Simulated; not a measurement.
# Tb2Te2, PBE: a self-consistent calculation at fixed positions

Program: an electronic-structure code (development build), plane waves with its own PAW datasets. The cell matches entry 9008740 of the Crystallography Open Database, at 0.982 times its volume per atom.

## Input

Lengths are in Å, energies in eV and positions fractional. Keys for the starting density, mixing and convergence are left out.

```yaml
crystal:
  lattice:
    - [3.03202577, 3.03202577, 6.06405153]
    - [-3.03202577, 3.03202577, 0.0]
    - [3.03202577, 3.03202577, 0.0]
  atoms:
    - { symbol: Tb, position: [0.0, 0.0, 0.0], spin: 6.0 }
    - { symbol: Tb, position: [0.5, 0.5, 0.0], spin: -6.0 }
    - { symbol: Te, position: [0.0, 0.5, 0.5] }
    - { symbol: Te, position: [0.5, 0.0, 0.5] }
kpoints:
  mp_grid: { grid: [3, 4, 5], shift: [0.5, 0.5, 0.0] }
magnetization:
  spin_polarized: true
scf:
  occupations: { method: methfessel_paxton, width: 0.1195 }
hamiltonian:
  pseudopotentials: { kind: paw }
  xc: pbe
basis:
  ecutwfc: 420
```

## Result

- Free energy: -33852.9998 eV per cell, -8463.2499 eV per atom (its zero depends on the PAW datasets)
- Energy extrapolated to zero smearing: -33852.9992 eV per cell
- Valence electrons: 70
- k-points at the start of the run: 16
- Spin: collinear
- Total spin moment of the cell: about 0.0 μB

Electrons near each atom are the smooth valence density's integral over a sphere (radii in Å: Tb 1.40, Te 1.40). The spheres may overlap, only waves up to 11 Å⁻¹ are summed, and the values aren't ionic charges. The spin moments are the program's own, from other spheres that don't overlap.

| Atom | Electrons | Spin moment, μB |
|---|---|---|
| Tb 1 | 16.85 | 5.63 |
| Tb 2 | 16.85 | -5.63 |
| Te 3 | 14.34 | -0.01 |
| Te 4 | 14.34 | 0.01 |

Long-wave Fourier components of the smooth valence density, as its integral over the cell times exp(-iG·r), in electrons:

| h k l | d, Å | Re | Im |
|---|---|---|---|
| 1 -1 0 | 3.501 | 4.43 | 0.00 |
| 1 1 0 | 3.501 | 4.43 | 0.00 |
| 2 0 1 | 3.501 | 4.43 | 0.00 |
| 0 0 1 | 3.501 | 4.44 | 0.00 |
| 1 1 1 | 3.032 | 42.3 | 0.00 |
| 1 -1 1 | 3.032 | 42.3 | 0.00 |
| 2 0 0 | 3.032 | 42.3 | 0.00 |
| 0 2 0 | 2.144 | 29.9 | 0.00 |
| 2 0 2 | 2.144 | 29.9 | 0.00 |
| 3 -1 1 | 2.144 | 29.9 | 0.00 |
| 1 -1 -1 | 2.144 | 29.9 | 0.00 |
| 3 1 1 | 2.144 | 29.9 | 0.00 |
| 1 1 -1 | 2.144 | 29.9 | 0.00 |
| 0 2 1 | 1.828 | 3.09 | 0.00 |

This state isn't known to be the ground state. An open f shell has many self-consistent states, and a run often ends in a higher one.
